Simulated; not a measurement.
# CuLaO3ZnAgF3, a composed functional: a self-consistent calculation at fixed positions

Program: an electronic-structure code (development build), plane waves with its own PAW datasets. The cell is a stack of two films. It was generated, and needn't be a real material.

## Input

Lengths are in Å, energies in eV and positions fractional. Keys for the starting density, mixing and convergence are left out.

```yaml
crystal:
  lattice:
    - [3.70192, 0.004915, 0.001744]
    - [0.005013, 3.7829, -0.002993]
    - [0.003873, -0.006518, 8.22322]
  atoms:
    - { symbol: Cu, position: [0.166719, 0.700781, 0.316692] }
    - { symbol: La, position: [0.727661, 0.266076, 0.138364] }
    - { symbol: O, position: [0.163303, 0.274305, 0.299507] }
    - { symbol: O, position: [0.190041, 0.773988, 0.123795] }
    - { symbol: O, position: [0.68825, 0.754611, 0.354907] }
    - { symbol: Zn, position: [0.110529, 0.170554, 0.849939] }
    - { symbol: Ag, position: [0.59477, 0.690493, 0.601767] }
    - { symbol: F, position: [0.058031, 0.128864, 0.619726] }
    - { symbol: F, position: [0.592459, 0.212507, 0.865968] }
    - { symbol: F, position: [0.047811, 0.680851, 0.837157] }
kpoints:
  mp_grid: { grid: [5, 5, 3], shift: [0.5, 0.0, 0.5] }
magnetization:
  spin_polarized: false
scf:
  occupations: { method: fermi_dirac }
  lower_state_search: "off"
hamiltonian:
  pseudopotentials: { kind: paw }
  xc: { exchange: { rpw86: 0.27, b88: 0.73 }, correlation: lyp }
basis:
  ecutwfc: 420
```

## Result

- Free energy: -28009.5299 eV per cell, -2800.9530 eV per atom (its zero depends on the PAW datasets)
- Energy extrapolated to zero smearing: -28009.4809 eV per cell
- Valence electrons: 100
- k-points at the start of the run: 38
- Spin: not polarised

Electrons near each atom are the smooth valence density's integral over a sphere (radii in Å: Cu 1.40, La 1.40, O 0.95, Zn 1.40, Ag 1.40, F 0.96). The spheres may overlap, only waves up to 11 Å⁻¹ are summed, and the values aren't ionic charges.

| Atom | Electrons |
|---|---|
| Cu 1 | 21.28 |
| La 2 | 8.52 |
| O 3 | 5.94 |
| O 4 | 5.87 |
| O 5 | 5.74 |
| Zn 6 | 12.56 |
| Ag 7 | 17.92 |
| F 8 | 6.71 |
| F 9 | 6.84 |
| F 10 | 6.77 |

Long-wave Fourier components of the smooth valence density, as its integral over the cell times exp(-iG·r), in electrons:

| h k l | d, Å | Re | Im |
|---|---|---|---|
| 0 0 1 | 8.223 | -7.25 | -2.70 |
| 0 0 2 | 4.112 | -19.0 | 8.78 |
| 0 1 0 | 3.783 | -3.00 | 14.9 |
| 1 0 0 | 3.702 | 11.2 | -10.9 |
| 0 1 -1 | 3.439 | -7.85 | -26.7 |
| 0 1 1 | 3.435 | 18.7 | -13.1 |
| 1 0 1 | 3.377 | -4.34 | -7.96 |
| 1 0 -1 | 3.374 | 18.2 | 1.90 |
| 0 1 -2 | 2.786 | -1.58 | -2.10 |
| 0 1 2 | 2.782 | 5.77 | -2.55 |
| 1 0 2 | 2.752 | 2.40 | 27.3 |
| 1 0 -2 | 2.750 | -26.6 | -1.18 |
| 0 0 3 | 2.741 | 4.77 | 21.4 |
| 1 1 0 | 2.649 | 7.70 | -5.72 |

This state isn't known to be the ground state.
